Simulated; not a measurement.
# AgB3P4, a composed functional: a self-consistent calculation at fixed positions

Program: an electronic-structure code (development build), plane waves with its own PAW datasets. The cell is a known structure type with other elements put in, at an estimated volume. It was generated, and needn't be a real material.

## Input

Lengths are in Å, energies in eV and positions fractional. Keys for the starting density, mixing and convergence are left out.

```yaml
crystal:
  lattice:
    - [0.0, 4.948122, 0.0]
    - [4.948122, 0.0, 0.0]
    - [2.474061, 2.474061, -4.962699]
  atoms:
    - { symbol: Ag, position: [0.0, 0.0, 0.0] }
    - { symbol: B, position: [0.5, 0.5, 0.0] }
    - { symbol: P, position: [0.6386, 0.1242, 0.2372] }
    - { symbol: P, position: [0.8758, 0.8758, 0.7628] }
    - { symbol: P, position: [0.1242, 0.6386, 0.2372] }
    - { symbol: P, position: [0.3614, 0.3614, 0.7628] }
    - { symbol: B, position: [0.25, 0.75, 0.5] }
    - { symbol: B, position: [0.75, 0.25, 0.5] }
kpoints:
  mp_grid: { grid: [4, 4, 4], shift: [0.0, 0.0, 0.5] }
magnetization:
  spin_polarized: false
scf:
  occupations: { method: gaussian, width: 0.052 }
  lower_state_search: "off"
hamiltonian:
  pseudopotentials: { kind: paw }
  xc: { exchange: { rpw86: 0.25, slater: 0.75 }, correlation: lda }
basis:
  ecutwfc: 420
```

## Result

- Free energy: -10931.5727 eV per cell, -1366.4466 eV per atom (its zero depends on the PAW datasets)
- Energy extrapolated to zero smearing: -10931.5658 eV per cell
- Valence electrons: 48
- k-points at the start of the run: 11
- Spin: not polarised

Electrons near each atom are the smooth valence density's integral over a sphere (radii in Å: Ag 1.40, B 1.15, P 1.39). The spheres may overlap, only waves up to 11 Å⁻¹ are summed, and the values aren't ionic charges.

| Atom | Electrons |
|---|---|
| Ag 1 | 19.44 |
| B 2 | 2.67 |
| P 3 | 5.03 |
| P 4 | 5.03 |
| P 5 | 5.03 |
| P 6 | 5.03 |
| B 7 | 2.59 |
| B 8 | 2.59 |

Long-wave Fourier components of the smooth valence density, as its integral over the cell times exp(-iG·r), in electrons:

| h k l | d, Å | Re | Im |
|---|---|---|---|
| 0 0 1 | 4.963 | 14.9 | 0.00 |
| 0 1 0 | 4.428 | 13.8 | 0.00 |
| 0 1 1 | 4.428 | 13.8 | 0.00 |
| 1 0 0 | 4.428 | 13.8 | 0.00 |
| 1 0 1 | 4.428 | 13.8 | 0.00 |
| 1 1 1 | 3.499 | 12.3 | 0.00 |
| 1 -1 0 | 3.499 | 12.3 | 0.00 |
| 1 1 0 | 2.860 | 15.8 | 6.25 |
| 1 1 2 | 2.860 | 15.8 | -6.25 |
| 1 -1 1 | 2.860 | 15.8 | 6.25 |
| 1 -1 -1 | 2.860 | 15.8 | -6.25 |
| 0 1 2 | 2.750 | 10.4 | 0.00 |
| 0 1 -1 | 2.750 | 10.4 | 0.00 |
| 1 0 2 | 2.750 | 10.4 | 0.00 |

This state isn't known to be the ground state.
